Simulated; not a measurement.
# BSn3La, PBE: a self-consistent calculation at fixed positions

Program: an electronic-structure code (development build), plane waves with its own PAW datasets. The cell is a known structure type with other elements put in, at an estimated volume. It was generated, and needn't be a real material.

## Input

Lengths are in Å, energies in eV and positions fractional. Keys for the starting density, mixing and convergence are left out.

```yaml
crystal:
  lattice:
    - [4.789079, 0.0, 0.0]
    - [0.0, 4.789079, 0.0]
    - [0.0, 0.0, 4.789079]
  atoms:
    - { symbol: B, position: [0.5, 0.5, 0.5] }
    - { symbol: Sn, position: [0.0, 0.5, 0.5] }
    - { symbol: Sn, position: [0.5, 0.0, 0.5] }
    - { symbol: Sn, position: [0.5, 0.5, 0.0] }
    - { symbol: La, position: [0.0, 0.0, 0.0] }
kpoints:
  mp_grid: { grid: [4, 4, 4], shift: [0.0, 0.0, 0.0] }
magnetization:
  spin_polarized: false
scf:
  occupations: { method: fermi_dirac }
  lower_state_search: "off"
hamiltonian:
  pseudopotentials: { kind: paw }
  xc: pbe
basis:
  ecutwfc: 420
```

## Result

- Free energy: -24477.3678 eV per cell, -4895.4736 eV per atom (its zero depends on the PAW datasets)
- Energy extrapolated to zero smearing: -24477.3147 eV per cell
- Valence electrons: 56
- k-points at the start of the run: 10
- Spin: not polarised

Electrons near each atom are the smooth valence density's integral over a sphere (radii in Å: B 1.15, Sn 1.40, La 1.40). The spheres may overlap, only waves up to 11 Å⁻¹ are summed, and the values aren't ionic charges.

| Atom | Electrons |
|---|---|
| B 1 | 2.74 |
| Sn 2 | 12.36 |
| Sn 3 | 12.36 |
| Sn 4 | 12.36 |
| La 5 | 8.28 |

Long-wave Fourier components of the smooth valence density, as its integral over the cell times exp(-iG·r), in electrons:

| h k l | d, Å | Re | Im |
|---|---|---|---|
| 0 0 1 | 4.789 | -6.16 | 0.00 |
| 0 1 0 | 4.789 | -6.16 | 0.00 |
| 1 0 0 | 4.789 | -6.16 | 0.00 |
| 0 1 1 | 3.386 | -2.56 | 0.00 |
| 0 1 -1 | 3.386 | -2.56 | 0.00 |
| 1 0 1 | 3.386 | -2.56 | 0.00 |
| 1 0 -1 | 3.386 | -2.56 | 0.00 |
| 1 1 0 | 3.386 | -2.56 | 0.00 |
| 1 -1 0 | 3.386 | -2.56 | 0.00 |
| 1 1 1 | 2.765 | 24.9 | 0.00 |
| 1 1 -1 | 2.765 | 24.9 | 0.00 |
| 1 -1 1 | 2.765 | 24.9 | 0.00 |
| 1 -1 -1 | 2.765 | 24.9 | 0.00 |
| 0 0 2 | 2.394 | 22.8 | 0.00 |

This state isn't known to be the ground state.
